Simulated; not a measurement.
# Lu2Mn4, PBE: a self-consistent calculation at fixed positions

Program: an electronic-structure code (development build), plane waves with its own PAW datasets. The cell is a known structure type with other elements put in, at an estimated volume. It was generated, and needn't be a real material.

## Input

Lengths are in Å, energies in eV and positions fractional. Keys for the starting density, mixing and convergence are left out.

```yaml
crystal:
  lattice:
    - [0.0, 3.772504, 3.772504]
    - [3.772504, 0.0, 3.772504]
    - [3.772504, 3.772504, 0.0]
  atoms:
    - { symbol: Lu, position: [0.0, 0.0, 0.0] }
    - { symbol: Lu, position: [0.25, 0.25, 0.25] }
    - { symbol: Mn, position: [0.625, 0.625, 0.625] }
    - { symbol: Mn, position: [0.125, 0.625, 0.625] }
    - { symbol: Mn, position: [0.625, 0.625, 0.125] }
    - { symbol: Mn, position: [0.625, 0.125, 0.625] }
kpoints:
  mp_grid: { grid: [4, 4, 4], shift: [0.0, 0.0, 0.0] }
magnetization:
  spin_polarized: false
scf:
  occupations: { method: gaussian, width: 0.1243 }
  lower_state_search: "off"
hamiltonian:
  pseudopotentials: { kind: paw }
  xc: pbe
basis:
  ecutwfc: 420
```

## Result

- Free energy: -45058.8017 eV per cell, -7509.8003 eV per atom (its zero depends on the PAW datasets)
- Energy extrapolated to zero smearing: -45058.7576 eV per cell
- Valence electrons: 110
- k-points at the start of the run: 8
- Spin: not polarised

Electrons near each atom are the smooth valence density's integral over a sphere (radii in Å: Lu 1.40, Mn 1.40). The spheres may overlap, only waves up to 11 Å⁻¹ are summed, and the values aren't ionic charges.

| Atom | Electrons |
|---|---|
| Lu 1 | 22.92 |
| Lu 2 | 22.92 |
| Mn 3 | 14.45 |
| Mn 4 | 14.45 |
| Mn 5 | 14.45 |
| Mn 6 | 14.45 |

Long-wave Fourier components of the smooth valence density, as the integral over the cell of the density times exp(-iG·r), in electrons:

| h k l | d, Å | Re | Im |
|---|---|---|---|
| 0 0 1 | 4.356 | 2.82 | -2.82 |
| 0 1 0 | 4.356 | 2.82 | -2.82 |
| 1 0 0 | 4.356 | 2.82 | -2.82 |
| 1 1 1 | 4.356 | 2.82 | 2.82 |
| 0 1 -1 | 2.668 | 31.8 | 0.00 |
| 1 0 -1 | 2.668 | 31.8 | 0.00 |
| 1 1 2 | 2.668 | 31.8 | 0.00 |
| 1 2 1 | 2.668 | 31.8 | 0.00 |
| 1 -1 0 | 2.668 | 31.8 | 0.00 |
| 2 1 1 | 2.668 | 31.8 | 0.00 |
| 0 1 2 | 2.275 | 26.0 | 26.0 |
| 0 2 1 | 2.275 | 26.0 | 26.0 |
| 1 0 2 | 2.275 | 26.0 | 26.0 |
| 1 1 -1 | 2.275 | 26.0 | -26.0 |

This state isn't known to be the ground state. Spin polarisation was switched off, and a magnetic state may lie much lower.
